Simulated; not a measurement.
# F6AuSn, r2SCAN50: a self-consistent calculation at fixed positions

Program: an electronic-structure code (development build), plane waves with its own PAW datasets. The cell is a known structure type with other elements put in, then strained and with its atoms displaced. It was generated, and needn't be a real material.

## Input

Lengths are in Å, energies in eV and positions fractional. Keys for the starting density, mixing and convergence are left out.

```yaml
crystal:
  lattice:
    - [2.683077, 4.645167, -0.001531]
    - [-2.685246, 4.646419, 0.005743]
    - [-2.691055, 1.551404, 4.835331]
  atoms:
    - { symbol: F, position: [0.379327, 0.589416, 0.247851] }
    - { symbol: F, position: [0.994642, 0.176053, 0.251036] }
    - { symbol: F, position: [0.814544, 0.774728, 0.233087] }
    - { symbol: F, position: [0.570151, 0.469103, 0.73328] }
    - { symbol: F, position: [0.958494, 0.850057, 0.734544] }
    - { symbol: F, position: [0.217468, 0.246918, 0.731939] }
    - { symbol: Au, position: [0.466349, 0.043804, 0.509336] }
    - { symbol: Sn, position: [0.0141, 0.980377, 0.998921] }
kpoints:
  mp_grid: { grid: [3, 3, 2], shift: [0, 0, 0] }
magnetization:
  spin_polarized: false
scf:
  occupations: { method: fermi_dirac }
hamiltonian:
  pseudopotentials: { kind: paw }
  xc: r2scan50
basis:
  ecutwfc: 500
```

## Result

The hybrid ran on the mesh above. Its free energy and density were then corrected to a 4×5×4 mesh, by adding the change that an r2SCAN run showed between the two meshes.

- Free energy: -24043.8369 eV per cell, -3005.4796 eV per atom (its zero depends on the PAW datasets)
- Valence electrons: 75
- k-points at the start of the run: 10
- Spin: not polarised

Electrons near each atom are the smooth valence density's integral over a sphere (radii in Å: F 0.96, Au 1.40, Sn 1.40). The spheres may overlap, only waves up to 11 Å⁻¹ are summed, and the values aren't ionic charges.

| Atom | Electrons |
|---|---|
| F 1 | 6.83 |
| F 2 | 6.72 |
| F 3 | 6.75 |
| F 4 | 6.70 |
| F 5 | 6.75 |
| F 6 | 6.69 |
| Au 7 | 17.23 |
| Sn 8 | 12.42 |

Long-wave Fourier components of the smooth valence density, as its integral over the cell times exp(-iG·r), in electrons:

| h k l | d, Å | Re | Im |
|---|---|---|---|
| 0 0 1 | 4.831 | -6.01 | 0.84 |
| 0 1 1 | 4.431 | 2.71 | 6.36 |
| 1 0 0 | 4.423 | 1.64 | -4.05 |
| 1 1 0 | 4.423 | 1.65 | 3.29 |
| 1 0 -1 | 3.915 | 19.4 | 6.25 |
| 1 1 1 | 3.913 | 18.6 | -2.67 |
| 0 1 0 | 3.908 | 18.8 | -1.05 |
| 0 1 2 | 2.862 | 21.9 | -4.12 |
| 1 1 -1 | 2.856 | 21.6 | 1.71 |
| 1 0 1 | 2.855 | 21.5 | -0.45 |
| 1 -1 -1 | 2.684 | 1.53 | -0.37 |
| 1 2 1 | 2.683 | 1.64 | -2.27 |
| 2 1 0 | 2.682 | 7.53 | 2.67 |
| 1 0 -2 | 2.462 | -7.41 | -3.19 |

This state isn't known to be the ground state.
